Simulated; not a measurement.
# Cu4Y4S4, r2SCAN: a self-consistent calculation at fixed positions

Program: an electronic-structure code (development build), plane waves with its own PAW datasets. The cell is a known structure type with other elements put in, then strained and with its atoms displaced. It was generated, and needn't be a real material.

## Input

Lengths are in Å, energies in eV and positions fractional. Keys for the starting density, mixing and convergence are left out.

```yaml
crystal:
  lattice:
    - [4.309507, -0.080834, 0.108617]
    - [-0.131668, 6.956255, -0.177284]
    - [0.212832, -0.213269, 8.450924]
  atoms:
    - { symbol: Cu, position: [0.03129, 0.551152, 0.731202] }
    - { symbol: Cu, position: [0.026238, 0.452209, 0.246667] }
    - { symbol: Cu, position: [0.475424, 0.068208, 0.761832] }
    - { symbol: Cu, position: [0.51065, 0.952917, 0.236942] }
    - { symbol: "Y", position: [0.001152, 0.949215, 0.496459] }
    - { symbol: "Y", position: [0.980229, 0.093563, 0.964606] }
    - { symbol: "Y", position: [0.497603, 0.455674, 0.977512] }
    - { symbol: "Y", position: [0.466329, 0.554997, 0.465564] }
    - { symbol: S, position: [0.00121, 0.229086, 0.723505] }
    - { symbol: S, position: [0.973995, 0.768607, 0.210803] }
    - { symbol: S, position: [0.542251, 0.720173, 0.7592] }
    - { symbol: S, position: [0.499416, 0.307407, 0.2806] }
kpoints:
  mp_grid: { grid: [4, 3, 2], shift: [0.0, 0.5, 0.5] }
magnetization:
  spin_polarized: false
scf:
  occupations: { method: fermi_dirac, width: 0.1059 }
  lower_state_search: "off"
hamiltonian:
  pseudopotentials: { kind: paw }
  xc: r2scan
basis:
  ecutwfc: 500
```

## Result

- Free energy: -45593.1070 eV per cell, -3799.4256 eV per atom (its zero depends on the PAW datasets)
- Energy extrapolated to zero smearing: -45593.0119 eV per cell
- Valence electrons: 144
- k-points at the start of the run: 12
- Spin: not polarised

Electrons near each atom are the smooth valence density's integral over a sphere (radii in Å: Cu 1.40, Y 1.40, S 1.32). The spheres may overlap, only waves up to 11 Å⁻¹ are summed, and the values aren't ionic charges.

| Atom | Electrons |
|---|---|
| Cu 1 | 18.62 |
| Cu 2 | 18.72 |
| Cu 3 | 18.62 |
| Cu 4 | 18.39 |
| Y 5 | 8.84 |
| Y 6 | 9.10 |
| Y 7 | 8.88 |
| Y 8 | 9.09 |
| S 9 | 5.69 |
| S 10 | 5.41 |
| S 11 | 5.43 |
| S 12 | 5.60 |

Long-wave Fourier components of the smooth valence density, as its integral over the cell times exp(-iG·r), in electrons:

| h k l | d, Å | Re | Im |
|---|---|---|---|
| 0 0 1 | 8.435 | 0.68 | 1.28 |
| 0 1 0 | 6.946 | -3.34 | -3.27 |
| 0 1 -1 | 5.497 | -0.86 | -12.5 |
| 0 1 1 | 5.237 | 6.90 | -7.90 |
| 1 0 0 | 4.303 | -0.13 | -6.56 |
| 0 0 2 | 4.218 | -52.4 | 2.66 |
| 1 0 1 | 3.912 | -0.41 | 4.51 |
| 1 0 -1 | 3.760 | -6.72 | 0.62 |
| 1 -1 0 | 3.718 | -31.3 | 5.92 |
| 0 1 -2 | 3.687 | -4.17 | -0.73 |
| 1 1 0 | 3.601 | -34.8 | 6.23 |
| 0 1 2 | 3.529 | 5.90 | 2.08 |
| 1 -1 1 | 3.492 | 9.50 | 1.36 |
| 0 2 0 | 3.473 | 53.4 | -5.43 |

This state isn't known to be the ground state.
